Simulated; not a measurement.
# Cr7O2Fe5, r2SCAN: a self-consistent calculation at fixed positions

Program: an electronic-structure code (development build), plane waves with its own PAW datasets. The cell is a known structure type with other elements put in, then strained and with its atoms displaced. It was generated, and needn't be a real material.

## Input

Lengths are in Å, energies in eV and positions fractional. Keys for the starting density, mixing and convergence are left out.

```yaml
crystal:
  lattice:
    - [-0.026313, 6.897246, -0.020596]
    - [4.182683, -0.016037, 0.026021]
    - [2.040087, 3.458983, -6.16857]
  atoms:
    - { symbol: Cr, position: [0.504044, 0.005798, 0.995017] }
    - { symbol: O, position: [0.222276, 0.008747, 0.997003] }
    - { symbol: O, position: [0.780802, 0.007199, 0.996166] }
    - { symbol: Fe, position: [0.006634, 0.005621, 0.99666] }
    - { symbol: Fe, position: [0.189807, 0.697771, 0.619772] }
    - { symbol: Fe, position: [0.810485, 0.303562, 0.379484] }
    - { symbol: Cr, position: [0.78814, 0.508145, 0.993014] }
    - { symbol: Cr, position: [0.218043, 0.472408, 0.011596] }
    - { symbol: Cr, position: [0.387426, 0.181198, 0.674297] }
    - { symbol: Cr, position: [0.941765, 0.165158, 0.671256] }
    - { symbol: Cr, position: [0.609468, 0.838121, 0.334923] }
    - { symbol: Cr, position: [0.047884, 0.841924, 0.332504] }
    - { symbol: Fe, position: [0.3491, 0.36044, 0.30155] }
    - { symbol: Fe, position: [0.644243, 0.652821, 0.69525] }
kpoints:
  mp_grid: { grid: [3, 5, 3], shift: [0.0, 0.5, 0.5] }
magnetization:
  spin_polarized: false
scf:
  occupations: { method: methfessel_paxton, width: 0.0302 }
  lower_state_search: "off"
hamiltonian:
  pseudopotentials: { kind: paw }
  xc: r2scan
basis:
  ecutwfc: 500
```

## Result

- Free energy: -47227.1221 eV per cell, -3373.3659 eV per atom (its zero depends on the PAW datasets)
- Energy extrapolated to zero smearing: -47227.1222 eV per cell
- Valence electrons: 190
- k-points at the start of the run: 23
- Spin: not polarised

Electrons near each atom are the smooth valence density's integral over a sphere (radii in Å: Cr 1.40, O 0.95, Fe 1.40). The spheres may overlap, only waves up to 11 Å⁻¹ are summed, and the values aren't ionic charges.

| Atom | Electrons |
|---|---|
| Cr 1 | 13.76 |
| O 2 | 6.23 |
| O 3 | 6.09 |
| Fe 4 | 19.09 |
| Fe 5 | 15.60 |
| Fe 6 | 15.63 |
| Cr 7 | 13.42 |
| Cr 8 | 13.53 |
| Cr 9 | 13.42 |
| Cr 10 | 13.39 |
| Cr 11 | 13.31 |
| Cr 12 | 13.34 |
| Fe 13 | 15.45 |
| Fe 14 | 15.50 |

Long-wave Fourier components of the smooth valence density, as its integral over the cell times exp(-iG·r), in electrons:

| h k l | d, Å | Re | Im |
|---|---|---|---|
| 0 0 1 | 6.171 | 7.83 | 0.93 |
| 1 0 1 | 6.036 | 7.14 | -1.82 |
| 1 0 0 | 6.006 | 7.24 | -0.21 |
| 0 1 0 | 3.976 | 9.39 | -2.90 |
| 0 1 1 | 3.946 | 9.11 | -2.51 |
| 1 -1 0 | 3.588 | 10.5 | 2.11 |
| 1 1 1 | 3.564 | 4.28 | -1.02 |
| 1 0 2 | 3.542 | 0.02 | 0.57 |
| 1 0 -1 | 3.524 | 3.18 | -0.26 |
| 2 0 1 | 3.449 | 6.45 | 0.49 |
| 1 -1 1 | 3.121 | 9.33 | -0.67 |
| 1 1 0 | 3.096 | 5.86 | 0.44 |
| 0 0 2 | 3.085 | 11.7 | 1.39 |
| 1 -1 -1 | 3.084 | 5.11 | -1.14 |

This state isn't known to be the ground state.
